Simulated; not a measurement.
# RhS2AgSn2O4, r2SCAN: a self-consistent calculation at fixed positions

Program: an electronic-structure code (development build), plane waves with its own PAW datasets. The cell is a stack of two films. It was generated, and needn't be a real material.

## Input

Lengths are in Å, energies in eV and positions fractional. Keys for the starting density, mixing and convergence are left out.

```yaml
crystal:
  lattice:
    - [3.269487, 0.003212, -8.6e-05]
    - [-0.850641, 6.65996, -0.008866]
    - [-0.000182, -0.009232, 6.900448]
  atoms:
    - { symbol: Rh, position: [0.602475, 0.992021, 0.217432], spin: 1.0 }
    - { symbol: S, position: [0.232503, 0.203668, 0.113283] }
    - { symbol: S, position: [0.047239, 0.806533, 0.343267] }
    - { symbol: Ag, position: [0.867306, 0.461411, 0.307054] }
    - { symbol: Sn, position: [0.445139, 0.757791, 0.851414] }
    - { symbol: Sn, position: [0.938149, 0.261076, 0.881389] }
    - { symbol: O, position: [0.41591, 0.246592, 0.697214] }
    - { symbol: O, position: [0.918556, 0.949347, 0.868195] }
    - { symbol: O, position: [0.425486, 0.758391, 0.592858] }
    - { symbol: O, position: [0.930625, 0.557128, 0.86406] }
kpoints:
  mp_grid: { grid: [6, 3, 3], shift: [0.5, 0.0, 0.0] }
magnetization:
  spin_polarized: true
scf:
  occupations: { method: cold, width: 0.0479 }
hamiltonian:
  pseudopotentials: { kind: paw }
  xc: r2scan
basis:
  ecutwfc: 500
```

## Result

- Free energy: -30173.5118 eV per cell, -3017.3512 eV per atom (its zero depends on the PAW datasets)
- Energy extrapolated to zero smearing: -30173.5118 eV per cell
- Valence electrons: 100
- k-points at the start of the run: 27
- Spin: collinear, with every site's spin moment under 0.01 μB

Electrons near each atom are the smooth valence density's integral over a sphere (radii in Å: Rh 1.40, S 1.32, Ag 1.40, Sn 1.40, O 0.95). The spheres may overlap, only waves up to 11 Å⁻¹ are summed, and the values aren't ionic charges.

| Atom | Electrons |
|---|---|
| Rh 1 | 16.80 |
| S 2 | 6.37 |
| S 3 | 5.50 |
| Ag 4 | 18.01 |
| Sn 5 | 13.07 |
| Sn 6 | 13.21 |
| O 7 | 5.65 |
| O 8 | 5.83 |
| O 9 | 5.72 |
| O 10 | 5.78 |

Long-wave Fourier components of the smooth valence density, as its integral over the cell times exp(-iG·r), in electrons:

| h k l | d, Å | Re | Im |
|---|---|---|---|
| 0 0 1 | 6.900 | 15.2 | -3.61 |
| 0 1 0 | 6.661 | 2.00 | 0.22 |
| 0 1 -1 | 4.799 | 12.1 | -4.66 |
| 0 1 1 | 4.786 | 3.94 | -6.74 |
| 0 0 2 | 3.450 | -26.9 | 23.4 |
| 0 2 0 | 3.330 | -0.67 | 9.76 |
| 1 0 0 | 3.244 | 2.80 | 12.9 |
| 1 -1 0 | 3.072 | -21.7 | 9.25 |
| 0 1 -2 | 3.067 | 3.20 | 15.1 |
| 0 1 2 | 3.060 | -4.58 | -10.5 |
| 0 2 -1 | 3.002 | -9.15 | 28.3 |
| 0 2 1 | 2.996 | 2.49 | -34.0 |
| 1 0 -1 | 2.936 | -7.62 | 4.95 |
| 1 0 1 | 2.935 | 18.2 | -0.48 |

This state isn't known to be the ground state.
